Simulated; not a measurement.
# Cr4O6, PBEsol: a self-consistent calculation at fixed positions

Program: an electronic-structure code (development build), plane waves with its own PAW datasets. The cell is strained, with displaced atoms. It was generated, and needn't be a real material.

## Input

Lengths are in Å, energies in eV and positions fractional. Keys for the starting density, mixing and convergence are left out.

```yaml
crystal:
  lattice:
    - [5.49192081, -0.00244426, -0.00439552]
    - [3.14803011, 4.46390443, -0.00159024]
    - [3.14594962, 1.62709287, 4.18916529]
  atoms:
    - { symbol: Cr, position: [0.10237365, 0.09766153, 0.09888511] }
    - { symbol: Cr, position: [0.40114121, 0.39371878, 0.40409596] }
    - { symbol: Cr, position: [0.89752638, 0.90345975, 0.90219896] }
    - { symbol: Cr, position: [0.59816273, 0.60087826, 0.59279264] }
    - { symbol: O, position: [0.69912866, 0.80184527, 0.24967091] }
    - { symbol: O, position: [0.25019272, 0.7026283, 0.79446554] }
    - { symbol: O, position: [0.80129737, 0.24271508, 0.70352349] }
    - { symbol: O, position: [0.29888724, 0.20063271, 0.74872227] }
    - { symbol: O, position: [0.74815845, 0.30115128, 0.19781093] }
    - { symbol: O, position: [0.19993131, 0.7539458, 0.30205729] }
kpoints:
  mp_grid: { grid: [4, 4, 4], shift: [0.0, 0.5, 0.5] }
magnetization:
  spin_polarized: true
  magnetic_field: 4.28
scf:
  occupations: { method: fermi_dirac }
hamiltonian:
  pseudopotentials: { kind: paw }
  xc: pbesol
basis:
  ecutwfc: 420
```

## Result

- Free energy: -16743.4602 eV per cell, -1674.3460 eV per atom (its zero depends on the PAW datasets)
- Energy extrapolated to zero smearing: -16743.3467 eV per cell
- Valence electrons: 92
- k-points at the start of the run: 32
- Spin: collinear, with every site's spin moment under 0.01 μB

Electrons near each atom are the smooth valence density's integral over a sphere (radii in Å: Cr 1.40, O 0.95). The spheres may overlap, only waves up to 11 Å⁻¹ are summed, and the values aren't ionic charges.

| Atom | Electrons |
|---|---|
| Cr 1 | 18.22 |
| Cr 2 | 18.16 |
| Cr 3 | 18.42 |
| Cr 4 | 18.16 |
| O 5 | 6.41 |
| O 6 | 6.34 |
| O 7 | 6.41 |
| O 8 | 6.41 |
| O 9 | 6.33 |
| O 10 | 6.35 |

Long-wave Fourier components of the smooth valence density, as its integral over the cell times exp(-iG·r), in electrons:

| h k l | d, Å | Re | Im |
|---|---|---|---|
| 1 1 1 | 4.636 | -0.40 | 0.24 |
| 0 0 1 | 4.191 | -0.40 | -0.11 |
| 1 0 0 | 4.184 | -0.34 | -0.07 |
| 0 1 0 | 4.162 | 0.97 | -0.34 |
| 1 1 0 | 3.715 | 22.0 | 0.11 |
| 1 0 1 | 3.709 | 22.9 | 0.66 |
| 0 1 1 | 3.698 | 22.7 | -0.08 |
| 2 1 1 | 2.730 | -35.5 | -0.11 |
| 1 1 2 | 2.728 | -34.8 | -0.42 |
| 1 2 1 | 2.714 | -35.2 | -0.51 |
| 1 0 -1 | 2.537 | 24.9 | 0.16 |
| 0 1 -1 | 2.530 | 24.9 | -0.23 |
| 1 -1 0 | 2.522 | 24.9 | -0.12 |
| 2 1 2 | 2.352 | 0.12 | 0.84 |

This state isn't known to be the ground state.
